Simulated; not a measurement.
# Sb4Rh8, a composed functional: a self-consistent calculation at fixed positions

Program: an electronic-structure code (development build), plane waves with its own PAW datasets. The cell matches entry 7222905 of the Crystallography Open Database, at 0.981 times its volume per atom.

## Input

Lengths are in Å, energies in eV and positions fractional. Keys for the starting density, mixing and convergence are left out.

```yaml
crystal:
  lattice:
    - [5.698778, 0.0, 0.0]
    - [0.0, 4.153868, 0.0]
    - [0.0, 0.0, 7.897417]
  atoms:
    - { symbol: Sb, position: [0.2861, 0.25, 0.1079] }
    - { symbol: Sb, position: [0.2139, 0.75, 0.6079] }
    - { symbol: Sb, position: [0.7861, 0.25, 0.3921] }
    - { symbol: Sb, position: [0.7139, 0.75, 0.8921] }
    - { symbol: Rh, position: [0.9591, 0.25, 0.7032] }
    - { symbol: Rh, position: [0.5409, 0.75, 0.2032] }
    - { symbol: Rh, position: [0.4591, 0.25, 0.7968] }
    - { symbol: Rh, position: [0.0409, 0.75, 0.2968] }
    - { symbol: Rh, position: [0.8384, 0.25, 0.0677] }
    - { symbol: Rh, position: [0.6616, 0.75, 0.5677] }
    - { symbol: Rh, position: [0.3384, 0.25, 0.4323] }
    - { symbol: Rh, position: [0.1616, 0.75, 0.9323] }
kpoints:
  mp_grid: { grid: [3, 4, 3], shift: [0.0, 0.5, 0.5] }
magnetization:
  spin_polarized: false
scf:
  occupations: { method: methfessel_paxton, width: 0.0592 }
  lower_state_search: "off"
hamiltonian:
  pseudopotentials: { kind: paw }
  xc: { exchange: { b88: 0.44, rpbe: 0.56 }, correlation: lda }
basis:
  ecutwfc: 420
```

## Result

- Free energy: -77945.3832 eV per cell, -6495.4486 eV per atom (its zero depends on the PAW datasets)
- Energy extrapolated to zero smearing: -77945.3824 eV per cell
- Valence electrons: 196
- k-points at the start of the run: 8
- Spin: not polarised

Electrons near each atom are the smooth valence density's integral over a sphere (radii in Å: Sb 1.40, Rh 1.40). The spheres may overlap, only waves up to 11 Å⁻¹ are summed, and the values aren't ionic charges.

| Atom | Electrons |
|---|---|
| Sb 1 | 13.51 |
| Sb 2 | 13.51 |
| Sb 3 | 13.51 |
| Sb 4 | 13.51 |
| Rh 5 | 16.42 |
| Rh 6 | 16.42 |
| Rh 7 | 16.42 |
| Rh 8 | 16.42 |
| Rh 9 | 16.56 |
| Rh 10 | 16.56 |
| Rh 11 | 16.56 |
| Rh 12 | 16.56 |

Long-wave Fourier components of the smooth valence density, as its integral over the cell times exp(-iG·r), in electrons:

| h k l | d, Å | Re | Im |
|---|---|---|---|
| 1 0 1 | 4.621 | 2.98 | 0.00 |
| 1 0 -1 | 4.621 | 2.98 | 0.00 |
| 0 0 2 | 3.949 | 0.28 | 0.00 |
| 0 1 1 | 3.676 | 1.30 | 0.00 |
| 0 1 -1 | 3.676 | -1.30 | 0.00 |
| 1 0 2 | 3.246 | -0.09 | 0.00 |
| 1 0 -2 | 3.246 | 0.09 | 0.00 |
| 1 1 1 | 3.089 | 3.34 | 0.00 |
| 1 1 -1 | 3.089 | 3.34 | 0.00 |
| 1 -1 1 | 3.089 | -3.34 | 0.00 |
| 1 -1 -1 | 3.089 | -3.34 | 0.00 |
| 2 0 0 | 2.849 | -12.9 | 0.00 |
| 2 0 1 | 2.680 | 5.02 | 0.00 |
| 2 0 -1 | 2.680 | -5.02 | 0.00 |

This state isn't known to be the ground state.
